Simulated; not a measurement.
# Sm3Pd2Bi3, r2SCAN: a self-consistent calculation at fixed positions

Program: an electronic-structure code (development build), plane waves with its own PAW datasets. The cell is a crystal's, with a point defect. It was generated, and needn't be a real material.

## Input

Lengths are in Å, energies in eV and positions fractional. Keys for the starting density, mixing and convergence are left out.

```yaml
crystal:
  lattice:
    - [4.018561, 7.046296, -0.113041]
    - [-3.984172, 7.026441, 0.030793]
    - [-0.071908, -0.02374, 4.120949]
  atoms:
    - { symbol: Sm, position: [0.585924, 0.399126, 0.493972] }
    - { symbol: Sm, position: [0.367872, 0.018146, 0.511579] }
    - { symbol: Sm, position: [0.024083, 0.576173, 0.47983] }
    - { symbol: Pd, position: [0.016108, 0.98249, 0.523844] }
    - { symbol: Pd, position: [0.685896, 0.657885, 0.010351] }
    - { symbol: Bi, position: [0.255727, 0.711582, 0.973901] }
    - { symbol: Bi, position: [0.737918, 0.990923, 0.940622] }
    - { symbol: Bi, position: [0.991338, 0.27319, 0.033189] }
kpoints:
  mp_grid: { grid: [3, 3, 5], shift: [0.0, 0.0, 0.5] }
magnetization:
  spin_polarized: false
scf:
  occupations: { method: fermi_dirac }
  lower_state_search: standard
hamiltonian:
  pseudopotentials: { kind: paw }
  xc: r2scan
basis:
  ecutwfc: 500
```

## Result

- Free energy: -75969.5823 eV per cell, -9496.1978 eV per atom (its zero depends on the PAW datasets)
- Energy extrapolated to zero smearing: -75969.3541 eV per cell
- Valence electrons: 129
- k-points at the start of the run: 23
- Spin: not polarised

Electrons near each atom are the smooth valence density's integral over a sphere (radii in Å: Sm 1.40, Pd 1.40, Bi 1.40). The spheres may overlap, only waves up to 11 Å⁻¹ are summed, and the values aren't ionic charges.

| Atom | Electrons |
|---|---|
| Sm 1 | 13.64 |
| Sm 2 | 13.64 |
| Sm 3 | 13.67 |
| Pd 4 | 17.29 |
| Pd 5 | 17.22 |
| Bi 6 | 12.97 |
| Bi 7 | 12.90 |
| Bi 8 | 12.98 |

Long-wave Fourier components of the smooth valence density, as its integral over the cell times exp(-iG·r), in electrons:

| h k l | d, Å | Re | Im |
|---|---|---|---|
| 1 1 0 | 7.036 | 9.42 | -10.7 |
| 1 0 0 | 6.968 | 14.1 | 9.09 |
| 0 1 0 | 6.940 | 5.74 | 12.8 |
| 0 0 1 | 4.119 | -2.64 | 3.55 |
| 2 1 0 | 4.054 | 1.70 | -3.25 |
| 1 2 0 | 4.038 | -0.68 | 0.09 |
| 1 -1 0 | 3.999 | 2.95 | -4.62 |
| 1 0 -1 | 3.604 | -4.30 | 18.6 |
| 0 1 1 | 3.582 | -10.8 | 20.4 |
| 1 1 -1 | 3.572 | -2.61 | -13.6 |
| 1 1 1 | 3.537 | -12.8 | -6.01 |
| 2 2 0 | 3.518 | 12.6 | 17.6 |
| 0 1 -1 | 3.504 | -5.49 | 4.41 |
| 1 0 1 | 3.490 | -4.77 | 15.4 |

This state isn't known to be the ground state.
